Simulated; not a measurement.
# Tb4S2N2Te, r2SCAN: a self-consistent calculation at fixed positions

Program: an electronic-structure code (development build), plane waves with its own PAW datasets. The cell is a crystal's, with a point defect. It was generated, and needn't be a real material.

## Input

Lengths are in Å, energies in eV and positions fractional. Keys for the starting density, mixing and convergence are left out.

```yaml
crystal:
  lattice:
    - [0.077723, 3.868644, 0.001061]
    - [6.786935, -1.802889, -0.041519]
    - [0.121083, 1.932852, -7.685954]
  atoms:
    - { symbol: Tb, position: [0.117957, 0.869538, 0.623717] }
    - { symbol: Tb, position: [0.839988, 0.125748, 0.363041] }
    - { symbol: S, position: [0.001782, 0.005447, 0.980157] }
    - { symbol: "N", position: [0.306909, 0.943306, 0.344147] }
    - { symbol: "N", position: [0.720549, 0.066708, 0.643421] }
    - { symbol: S, position: [0.371138, 0.559166, 0.775875] }
    - { symbol: Te, position: [0.624793, 0.445598, 0.238978] }
    - { symbol: Tb, position: [0.312417, 0.74314, 0.136317] }
    - { symbol: Tb, position: [0.683597, 0.260513, 0.839438] }
kpoints:
  mp_grid: { grid: [5, 3, 3], shift: [0.5, 0.0, 0.0] }
magnetization:
  spin_polarized: false
scf:
  occupations: { method: fermi_dirac }
  lower_state_search: standard
hamiltonian:
  pseudopotentials: { kind: paw }
  xc: r2scan
total_charge: 2
basis:
  ecutwfc: 500
```

## Result

- Free energy: -49416.9525 eV per cell, -5490.7725 eV per atom (its zero depends on the PAW datasets)
- Energy extrapolated to zero smearing: -49416.8160 eV per cell
- Valence electrons: 112
- k-points at the start of the run: 23
- Spin: not polarised

Electrons near each atom are the smooth valence density's integral over a sphere (radii in Å: Tb 1.40, S 1.32, N 1.02, Te 1.40). The spheres may overlap, only waves up to 11 Å⁻¹ are summed, and the values aren't ionic charges.

| Atom | Electrons |
|---|---|
| Tb 1 | 16.74 |
| Tb 2 | 16.88 |
| S 3 | 5.30 |
| N 4 | 4.90 |
| N 5 | 4.93 |
| S 6 | 5.17 |
| Te 7 | 14.16 |
| Tb 8 | 16.79 |
| Tb 9 | 16.83 |

Long-wave Fourier components of the smooth valence density, as its integral over the cell times exp(-iG·r), in electrons:

| h k l | d, Å | Re | Im |
|---|---|---|---|
| 0 0 1 | 7.686 | -1.53 | -8.19 |
| 0 1 0 | 6.821 | 17.2 | -2.98 |
| 0 1 1 | 5.144 | -12.3 | 8.19 |
| 0 1 -1 | 5.060 | -22.6 | -5.93 |
| 0 0 2 | 3.843 | -23.3 | -0.96 |
| 1 0 1 | 3.655 | -14.5 | 4.39 |
| 1 0 0 | 3.648 | -2.50 | 7.43 |
| 1 -1 0 | 3.585 | -21.6 | -7.08 |
| 1 -1 1 | 3.576 | 4.73 | -0.14 |
| 0 2 0 | 3.410 | -6.66 | 4.32 |
| 0 1 2 | 3.372 | 50.6 | 8.25 |
| 0 1 -2 | 3.324 | -25.1 | 6.02 |
| 0 2 1 | 3.137 | -20.1 | -7.27 |
| 0 2 -1 | 3.098 | -5.44 | 6.63 |

This state isn't known to be the ground state.
